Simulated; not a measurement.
# Mg6Dy2, PBE +U: a self-consistent calculation at fixed positions

Program: an electronic-structure code (development build), plane waves with its own PAW datasets. The cell matches entry 1524761 of the Crystallography Open Database, at 0.961 times its volume per atom.

## Input

Lengths are in Å, energies in eV and positions fractional. Keys for the starting density, mixing and convergence are left out.

```yaml
crystal:
  lattice:
    - [3.5861104, 3.5861104, 7.1722208]
    - [7.1722208, 3.5861104, 3.5861104]
    - [3.5861104, 7.1722208, 3.5861104]
  atoms:
    - { symbol: Mg, position: [0.25, 0.25, 0.25] }
    - { symbol: Mg, position: [0.75, 0.75, 0.75] }
    - { symbol: Mg, position: [0.125, 0.125, 0.125] }
    - { symbol: Mg, position: [0.625, 0.625, 0.625] }
    - { symbol: Mg, position: [0.375, 0.375, 0.375] }
    - { symbol: Mg, position: [0.875, 0.875, 0.875] }
    - { symbol: Dy, position: [0.0, 0.0, 0.0], spin: 5.0 }
    - { symbol: Dy, position: [0.5, 0.5, 0.5], spin: -5.0 }
kpoints:
  mp_grid: { grid: [4, 4, 4], shift: [0.0, 0.0, 0.0] }
magnetization:
  spin_polarized: true
scf:
  occupations: { method: fermi_dirac }
hamiltonian:
  pseudopotentials: { kind: paw }
  xc: pbe
  hubbard:
    projectors: all-electron-ortho-atomic
    sites: [{ species: Dy, l: f, u_eff: 4.59 }]
basis:
  ecutwfc: 420
```

## Result

- Free energy: -32752.9393 eV per cell, -4094.1174 eV per atom (its zero depends on the PAW datasets)
- Energy extrapolated to zero smearing: -32752.8804 eV per cell
- Valence electrons: 100
- k-points at the start of the run: 36 (the crystal's symmetry wasn't imposed)
- Spin: collinear
- Total spin moment of the cell: about 0.0 μB

Electrons near each atom are the smooth valence density's integral over a sphere (radii in Å: Mg 1.40, Dy 1.40). The spheres may overlap, only waves up to 11 Å⁻¹ are summed, and the values aren't ionic charges. The spin moments are the program's own, from other spheres that don't overlap.

| Atom | Electrons | Spin moment, μB |
|---|---|---|
| Mg 1 | 8.93 | 0.00 |
| Mg 2 | 8.93 | 0.00 |
| Mg 3 | 9.02 | -0.01 |
| Mg 4 | 9.02 | 0.01 |
| Mg 5 | 9.02 | 0.01 |
| Mg 6 | 9.02 | -0.01 |
| Dy 7 | 17.77 | 5.12 |
| Dy 8 | 17.77 | -5.12 |

Long-wave Fourier components of the smooth valence density, as its integral over the cell times exp(-iG·r), in electrons:

| h k l | d, Å | Re | Im |
|---|---|---|---|
| 0 1 1 | 4.141 | 14.0 | 0.00 |
| 1 0 1 | 4.141 | 14.0 | 0.00 |
| 1 1 0 | 4.141 | 14.0 | 0.00 |
| 2 2 2 | 4.141 | 14.0 | 0.00 |
| 1 1 2 | 3.586 | 12.6 | 0.00 |
| 1 2 1 | 3.586 | 12.6 | 0.00 |
| 2 1 1 | 3.586 | 12.6 | 0.00 |
| 0 1 -1 | 2.536 | 60.9 | 0.00 |
| 1 0 -1 | 2.536 | 60.9 | 0.00 |
| 1 -1 0 | 2.536 | 60.9 | 0.00 |
| 2 3 3 | 2.536 | 60.9 | 0.00 |
| 3 2 3 | 2.536 | 60.9 | 0.00 |
| 3 3 2 | 2.536 | 60.9 | 0.00 |
| 0 0 2 | 2.163 | 6.73 | 0.00 |

This state isn't known to be the ground state. An open f shell has many self-consistent states, and a run often ends in a higher one.
